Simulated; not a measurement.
# SnP, r2SCAN: a self-consistent calculation at fixed positions

Program: an electronic-structure code (development build), plane waves with its own PAW datasets. The cell is a known structure type with other elements put in, at an estimated volume. It was generated, and needn't be a real material.

## Input

Lengths are in Å, energies in eV and positions fractional. Keys for the starting density, mixing and convergence are left out.

```yaml
crystal:
  lattice:
    - [0.0, 2.815553, 2.815553]
    - [2.815553, 0.0, 2.815553]
    - [2.815553, 2.815553, 0.0]
  atoms:
    - { symbol: Sn, position: [0.0, 0.0, 0.0] }
    - { symbol: P, position: [0.5, 0.5, 0.5] }
kpoints:
  mp_grid: { grid: [6, 6, 6], shift: [0.0, 0.0, 0.0] }
magnetization:
  spin_polarized: false
scf:
  occupations: { method: gaussian, width: 0.0479 }
  lower_state_search: "off"
hamiltonian:
  pseudopotentials: { kind: paw }
  xc: r2scan
basis:
  ecutwfc: 500
```

## Result

- Free energy: -6797.7449 eV per cell, -3398.8724 eV per atom (its zero depends on the PAW datasets)
- Energy extrapolated to zero smearing: -6797.7443 eV per cell
- Valence electrons: 19
- k-points at the start of the run: 16
- Spin: not polarised

Electrons near each atom are the smooth valence density's integral over a sphere (radii in Å: Sn 1.40, P 1.39). The spheres may overlap, only waves up to 11 Å⁻¹ are summed, and the values aren't ionic charges.

| Atom | Electrons |
|---|---|
| Sn 1 | 12.12 |
| P 2 | 4.41 |

Long-wave Fourier components of the smooth valence density, as its integral over the cell times exp(-iG·r), in electrons:

| h k l | d, Å | Re | Im |
|---|---|---|---|
| 0 0 1 | 3.251 | 6.56 | 0.00 |
| 0 1 0 | 3.251 | 6.56 | 0.00 |
| 1 0 0 | 3.251 | 6.56 | 0.00 |
| 1 1 1 | 3.251 | 6.56 | 0.00 |
| 0 1 1 | 2.816 | 9.19 | 0.00 |
| 1 0 1 | 2.816 | 9.19 | 0.00 |
| 1 1 0 | 2.816 | 9.19 | 0.00 |
| 0 1 -1 | 1.991 | 5.45 | 0.00 |
| 1 0 -1 | 1.991 | 5.45 | 0.00 |
| 1 1 2 | 1.991 | 5.45 | 0.00 |
| 1 2 1 | 1.991 | 5.45 | 0.00 |
| 1 -1 0 | 1.991 | 5.45 | 0.00 |
| 2 1 1 | 1.991 | 5.45 | 0.00 |
| 0 1 2 | 1.698 | 4.20 | 0.00 |

This state isn't known to be the ground state.
